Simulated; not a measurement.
# Tl4Sn4, PBE: a self-consistent calculation at fixed positions

Program: an electronic-structure code (development build), plane waves with its own PAW datasets. The cell is strained, with displaced atoms. It was generated, and needn't be a real material.

## Input

Lengths are in Å, energies in eV and positions fractional. Keys for the starting density, mixing and convergence are left out.

```yaml
crystal:
  lattice:
    - [5.39996, -0.01081, -0.009298]
    - [-0.01081, 5.364877, -0.077454]
    - [-0.015915, -0.132575, 8.426373]
  atoms:
    - { symbol: Tl, position: [0.528355, 0.522103, 0.003332] }
    - { symbol: Tl, position: [0.494018, 0.502119, 0.502507] }
    - { symbol: Sn, position: [0.999273, 0.505689, 0.253905] }
    - { symbol: Sn, position: [0.99361, 0.490464, 0.747193] }
    - { symbol: Sn, position: [0.48078, 0.018955, 0.253855] }
    - { symbol: Sn, position: [0.519255, 0.003926, 0.758807] }
    - { symbol: Tl, position: [0.991206, 0.987043, 0.000175] }
    - { symbol: Tl, position: [0.00591, 0.005674, 0.502673] }
kpoints:
  mp_grid: { grid: [4, 4, 2], shift: [0.5, 0.5, 0.0] }
magnetization:
  spin_polarized: false
scf:
  occupations: { method: methfessel_paxton, width: 0.0124 }
  lower_state_search: "off"
hamiltonian:
  pseudopotentials: { kind: paw }
  xc: pbe
basis:
  ecutwfc: 420
```

## Result

- Free energy: -69872.6852 eV per cell, -8734.0857 eV per atom (its zero depends on the PAW datasets)
- Energy extrapolated to zero smearing: -69872.6852 eV per cell
- Valence electrons: 108
- k-points at the start of the run: 16
- Spin: not polarised

Electrons near each atom are the smooth valence density's integral over a sphere (radii in Å: Tl 1.40, Sn 1.40). The spheres may overlap, only waves up to 11 Å⁻¹ are summed, and the values aren't ionic charges.

| Atom | Electrons |
|---|---|
| Tl 1 | 11.23 |
| Tl 2 | 11.23 |
| Sn 3 | 12.04 |
| Sn 4 | 12.05 |
| Sn 5 | 12.04 |
| Sn 6 | 12.04 |
| Tl 7 | 11.23 |
| Tl 8 | 11.23 |

Long-wave Fourier components of the smooth valence density, as its integral over the cell times exp(-iG·r), in electrons:

| h k l | d, Å | Re | Im |
|---|---|---|---|
| 0 0 1 | 8.424 | -0.14 | 0.11 |
| 1 0 0 | 5.400 | 0.31 | 2.15 |
| 0 1 0 | 5.363 | 0.00 | 0.13 |
| 0 1 -1 | 4.587 | 0.81 | 2.08 |
| 1 0 -1 | 4.554 | 2.27 | 2.83 |
| 1 0 1 | 4.538 | -3.56 | 3.23 |
| 0 1 1 | 4.463 | 0.89 | 2.58 |
| 0 0 2 | 4.212 | -4.29 | 0.77 |
| 1 -1 0 | 3.813 | -4.13 | -1.70 |
| 1 1 0 | 3.797 | -4.82 | -1.19 |
| 1 -1 1 | 3.498 | -3.52 | -0.94 |
| 1 1 -1 | 3.493 | -0.15 | -1.17 |
| 1 -1 -1 | 3.449 | 3.68 | -0.67 |
| 1 1 1 | 3.431 | -0.52 | -0.68 |

This state isn't known to be the ground state.
